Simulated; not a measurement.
# Li4Ge2Ba2, PBE: a self-consistent calculation at fixed positions

Program: an electronic-structure code (development build), plane waves with its own PAW datasets. The cell is a known structure type with other elements put in, at an estimated volume. It was generated, and needn't be a real material.

## Input

Lengths are in Å, energies in eV and positions fractional. Keys for the starting density, mixing and convergence are left out.

```yaml
crystal:
  lattice:
    - [4.776961, 0.0, 0.0]
    - [0.0, 6.802634, 0.0]
    - [0.0, 0.0, 6.298735]
  atoms:
    - { symbol: Li, position: [0.0, 0.25, 0.598] }
    - { symbol: Li, position: [0.0, 0.75, 0.598] }
    - { symbol: Li, position: [0.5, 0.25, 0.402] }
    - { symbol: Li, position: [0.5, 0.75, 0.402] }
    - { symbol: Ge, position: [0.0, 0.5, 0.302] }
    - { symbol: Ge, position: [0.5, 0.0, 0.698] }
    - { symbol: Ba, position: [0.0, 0.0, 0.098] }
    - { symbol: Ba, position: [0.5, 0.5, 0.902] }
kpoints:
  mp_grid: { grid: [4, 3, 3], shift: [0.0, 0.0, 0.5] }
magnetization:
  spin_polarized: false
scf:
  occupations: { method: fermi_dirac, width: 0.014 }
  lower_state_search: "off"
hamiltonian:
  pseudopotentials: { kind: paw }
  xc: pbe
basis:
  ecutwfc: 420
```

## Result

- Free energy: -21310.6050 eV per cell, -2663.8256 eV per atom (its zero depends on the PAW datasets)
- Energy extrapolated to zero smearing: -21310.6041 eV per cell
- Valence electrons: 60
- k-points at the start of the run: 12
- Spin: not polarised

Electrons near each atom are the smooth valence density's integral over a sphere (radii in Å: Li 1.40, Ge 1.40, Ba 1.40). The spheres may overlap, only waves up to 11 Å⁻¹ are summed, and the values aren't ionic charges.

| Atom | Electrons |
|---|---|
| Li 1 | 2.69 |
| Li 2 | 2.69 |
| Li 3 | 2.69 |
| Li 4 | 2.69 |
| Ge 5 | 12.83 |
| Ge 6 | 12.83 |
| Ba 7 | 7.37 |
| Ba 8 | 7.37 |

Long-wave Fourier components of the smooth valence density, as its integral over the cell times exp(-iG·r), in electrons:

| h k l | d, Å | Re | Im |
|---|---|---|---|
| 0 0 1 | 6.299 | -4.50 | 0.00 |
| 0 1 1 | 4.622 | 0.00 | 15.7 |
| 0 1 -1 | 4.622 | 0.00 | -15.7 |
| 1 1 0 | 3.909 | -12.2 | 0.00 |
| 1 -1 0 | 3.909 | -12.2 | 0.00 |
| 1 0 1 | 3.806 | 0.00 | -21.8 |
| 1 0 -1 | 3.806 | 0.00 | 21.8 |
| 0 2 0 | 3.401 | 21.3 | 0.00 |
| 1 1 1 | 3.322 | 13.2 | 0.00 |
| 1 1 -1 | 3.322 | 13.2 | 0.00 |
| 1 -1 1 | 3.322 | 13.2 | 0.00 |
| 1 -1 -1 | 3.322 | 13.2 | 0.00 |
| 0 0 2 | 3.149 | -10.7 | 0.00 |
| 0 2 1 | 2.993 | 5.45 | 0.00 |

This state isn't known to be the ground state.
